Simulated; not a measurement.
# RuPb, HSE06: a self-consistent calculation at fixed positions

Program: an electronic-structure code (development build), plane waves with its own PAW datasets. The cell is a known structure type with other elements put in, then strained and with its atoms displaced. It was generated, and needn't be a real material.

## Input

Lengths are in Å, energies in eV and positions fractional. Keys for the starting density, mixing and convergence are left out.

```yaml
crystal:
  lattice:
    - [-0.03258, 2.61863, 2.587319]
    - [2.528824, -0.021166, 2.575906]
    - [2.502156, 2.580549, 0.005501]
  atoms:
    - { symbol: Ru, position: [0.500149, 0.500586, 0.490579], spin: 2.0 }
    - { symbol: Pb, position: [0.998222, 0.060418, 0.955886] }
kpoints:
  mp_grid: { grid: [4, 4, 4], shift: [0, 0, 0] }
magnetization:
  spin_polarized: true
scf:
  occupations: { method: fermi_dirac }
hamiltonian:
  pseudopotentials: { kind: paw }
  xc: hse06
basis:
  ecutwfc: 420
```

## Result

The hybrid ran on the mesh above. Its free energy and density were then corrected to a 6×6×6 mesh, by adding the change that a PBE run showed between the two meshes.

- Free energy: -17788.1579 eV per cell, -8894.0789 eV per atom (its zero depends on the PAW datasets)
- Valence electrons: 30
- k-points at the start of the run: 36
- Spin: collinear
- Total spin moment of the cell: about 0.1 μB

Electrons near each atom are the smooth valence density's integral over a sphere (radii in Å: Ru 1.40, Pb 1.40). The spheres may overlap, only waves up to 11 Å⁻¹ are summed, and the values aren't ionic charges. The spin moments are the program's own, from other spheres that don't overlap.

| Atom | Electrons | Spin moment, μB |
|---|---|---|
| Ru 1 | 15.66 | 0.09 |
| Pb 2 | 12.58 | 0.01 |

Long-wave Fourier components of the smooth valence density, as its integral over the cell times exp(-iG·r), in electrons:

| h k l | d, Å | Re | Im |
|---|---|---|---|
| 1 0 0 | 3.002 | -2.30 | 0.09 |
| 0 1 0 | 2.985 | -2.82 | -2.76 |
| 1 1 1 | 2.952 | -2.30 | -1.21 |
| 0 0 1 | 2.944 | -2.54 | 1.46 |
| 1 0 1 | 2.610 | 14.5 | 2.29 |
| 1 1 0 | 2.579 | 14.2 | -2.27 |
| 0 1 1 | 2.531 | 14.2 | -0.16 |
| 2 1 1 | 1.840 | 8.63 | -0.02 |
| 1 -1 0 | 1.838 | 8.37 | 1.40 |
| 0 1 -1 | 1.828 | 7.82 | -2.52 |
| 1 0 -1 | 1.808 | 8.23 | -1.22 |
| 1 2 1 | 1.804 | 7.97 | -1.35 |
| 1 1 2 | 1.796 | 8.19 | 1.19 |
| 2 0 1 | 1.581 | -1.03 | 0.55 |

This state isn't known to be the ground state.
